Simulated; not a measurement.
# Sb4As2S4, PBE: a self-consistent calculation at fixed positions

Program: an electronic-structure code (development build), plane waves with its own PAW datasets. The cell is strained, with displaced atoms. It was generated, and needn't be a real material.

## Input

Lengths are in Å, energies in eV and positions fractional. Keys for the starting density, mixing and convergence are left out.

```yaml
crystal:
  lattice:
    - [-0.020978, 3.906082, 0.00691]
    - [5.215716, -1.981522, -0.119127]
    - [0.186948, 1.933573, -11.032086]
  atoms:
    - { symbol: Sb, position: [0.984283, 0.736277, 0.7981] }
    - { symbol: Sb, position: [0.006296, 0.228418, 0.170948] }
    - { symbol: Sb, position: [0.791514, 0.233065, 0.607522] }
    - { symbol: Sb, position: [0.159316, 0.7988, 0.375165] }
    - { symbol: As, position: [0.408806, 0.756803, 0.008746] }
    - { symbol: As, position: [0.632577, 0.271282, 0.004559] }
    - { symbol: S, position: [0.246186, 0.206042, 0.752464] }
    - { symbol: S, position: [0.71829, 0.826936, 0.238423] }
    - { symbol: S, position: [0.56248, 0.783832, 0.606076] }
    - { symbol: S, position: [0.40994, 0.197206, 0.411637] }
kpoints:
  mp_grid: { grid: [5, 4, 2], shift: [0.5, 0.5, 0.0] }
magnetization:
  spin_polarized: false
scf:
  occupations: { method: fermi_dirac }
  lower_state_search: "off"
hamiltonian:
  pseudopotentials: { kind: paw }
  xc: pbe
basis:
  ecutwfc: 420
```

## Result

- Free energy: -39256.3762 eV per cell, -3925.6376 eV per atom (its zero depends on the PAW datasets)
- Energy extrapolated to zero smearing: -39256.3505 eV per cell
- Valence electrons: 114
- k-points at the start of the run: 20
- Spin: not polarised

Electrons near each atom are the smooth valence density's integral over a sphere (radii in Å: Sb 1.40, As 1.40, S 1.32). The spheres may overlap, only waves up to 11 Å⁻¹ are summed, and the values aren't ionic charges.

| Atom | Electrons |
|---|---|
| Sb 1 | 12.95 |
| Sb 2 | 13.30 |
| Sb 3 | 13.14 |
| Sb 4 | 13.35 |
| As 5 | 13.79 |
| As 6 | 13.92 |
| S 7 | 5.44 |
| S 8 | 5.66 |
| S 9 | 5.39 |
| S 10 | 5.55 |

Long-wave Fourier components of the smooth valence density, as its integral over the cell times exp(-iG·r), in electrons:

| h k l | d, Å | Re | Im |
|---|---|---|---|
| 0 0 1 | 11.028 | 10.0 | -0.76 |
| 0 0 2 | 5.514 | 5.75 | -6.08 |
| 0 1 0 | 5.202 | 10.1 | -0.53 |
| 0 1 1 | 4.779 | -8.75 | -5.38 |
| 0 1 -1 | 4.634 | -2.97 | 4.53 |
| 0 1 2 | 3.862 | -29.7 | -4.89 |
| 0 1 -2 | 3.711 | 24.0 | -5.81 |
| 0 0 3 | 3.676 | 16.6 | -6.68 |
| 1 -1 0 | 3.630 | -20.4 | -2.37 |
| 1 -1 1 | 3.610 | 8.41 | 3.74 |
| 1 0 1 | 3.602 | -18.7 | 0.96 |
| 1 0 0 | 3.589 | 4.80 | 3.42 |
| 1 -1 -1 | 3.306 | -11.2 | 6.44 |
| 1 0 2 | 3.279 | -10.6 | 5.13 |

This state isn't known to be the ground state.
